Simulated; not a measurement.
# Mn2ScO3, PBE: a self-consistent calculation at fixed positions

Program: an electronic-structure code (development build), plane waves with its own PAW datasets. The cell is a known structure type with other elements put in, at an estimated volume. It was generated, and needn't be a real material.

## Input

Lengths are in Å, energies in eV and positions fractional. Keys for the starting density, mixing and convergence are left out.

```yaml
crystal:
  lattice:
    - [2.697941, 4.67297, 0.0]
    - [-2.697941, 4.67297, 0.0]
    - [0.0, 0.0, 3.628353]
  atoms:
    - { symbol: Mn, position: [0.3333, 0.3334, 0.5] }
    - { symbol: Mn, position: [0.6666, 0.6667, 0.5] }
    - { symbol: Sc, position: [0.0, 0.0, 0.0] }
    - { symbol: O, position: [0.5, 0.5, 0.0] }
    - { symbol: O, position: [0.5, 0.0, 0.0] }
    - { symbol: O, position: [0.0, 0.5, 0.0] }
kpoints:
  mp_grid: { grid: [4, 4, 5], shift: [0.0, 0.0, 0.5] }
magnetization:
  spin_polarized: false
scf:
  occupations: { method: fermi_dirac, width: 0.013 }
  lower_state_search: "off"
hamiltonian:
  pseudopotentials: { kind: paw }
  xc: pbe
basis:
  ecutwfc: 420
```

## Result

- Free energy: -11629.3637 eV per cell, -1938.2273 eV per atom (its zero depends on the PAW datasets)
- Energy extrapolated to zero smearing: -11629.3590 eV per cell
- Valence electrons: 59
- k-points at the start of the run: 21
- Spin: not polarised

Electrons near each atom are the smooth valence density's integral over a sphere (radii in Å: Mn 1.40, Sc 1.40, O 0.95). The spheres may overlap, only waves up to 11 Å⁻¹ are summed, and the values aren't ionic charges.

| Atom | Electrons |
|---|---|
| Mn 1 | 13.83 |
| Mn 2 | 13.83 |
| Sc 3 | 9.07 |
| O 4 | 5.43 |
| O 5 | 5.43 |
| O 6 | 5.43 |

Long-wave Fourier components of the smooth valence density, as its integral over the cell times exp(-iG·r), in electrons:

| h k l | d, Å | Re | Im |
|---|---|---|---|
| 1 0 0 | 4.673 | -9.68 | 0.00 |
| 0 1 0 | 4.673 | -9.68 | 0.00 |
| 1 1 0 | 4.673 | -9.67 | 0.00 |
| 0 0 1 | 3.628 | -0.96 | 0.00 |
| 1 0 1 | 2.866 | 11.7 | 0.00 |
| 1 0 -1 | 2.866 | 11.7 | 0.00 |
| 0 1 1 | 2.866 | 11.7 | 0.00 |
| 0 1 -1 | 2.866 | 11.7 | 0.00 |
| 1 1 1 | 2.866 | 11.7 | 0.00 |
| 1 1 -1 | 2.866 | 11.7 | 0.00 |
| 1 -1 0 | 2.698 | 20.8 | 0.01 |
| 1 2 0 | 2.698 | 20.8 | -0.01 |
| 2 1 0 | 2.698 | 20.8 | 0.01 |
| 2 0 0 | 2.337 | 7.02 | -0.01 |

This state isn't known to be the ground state.
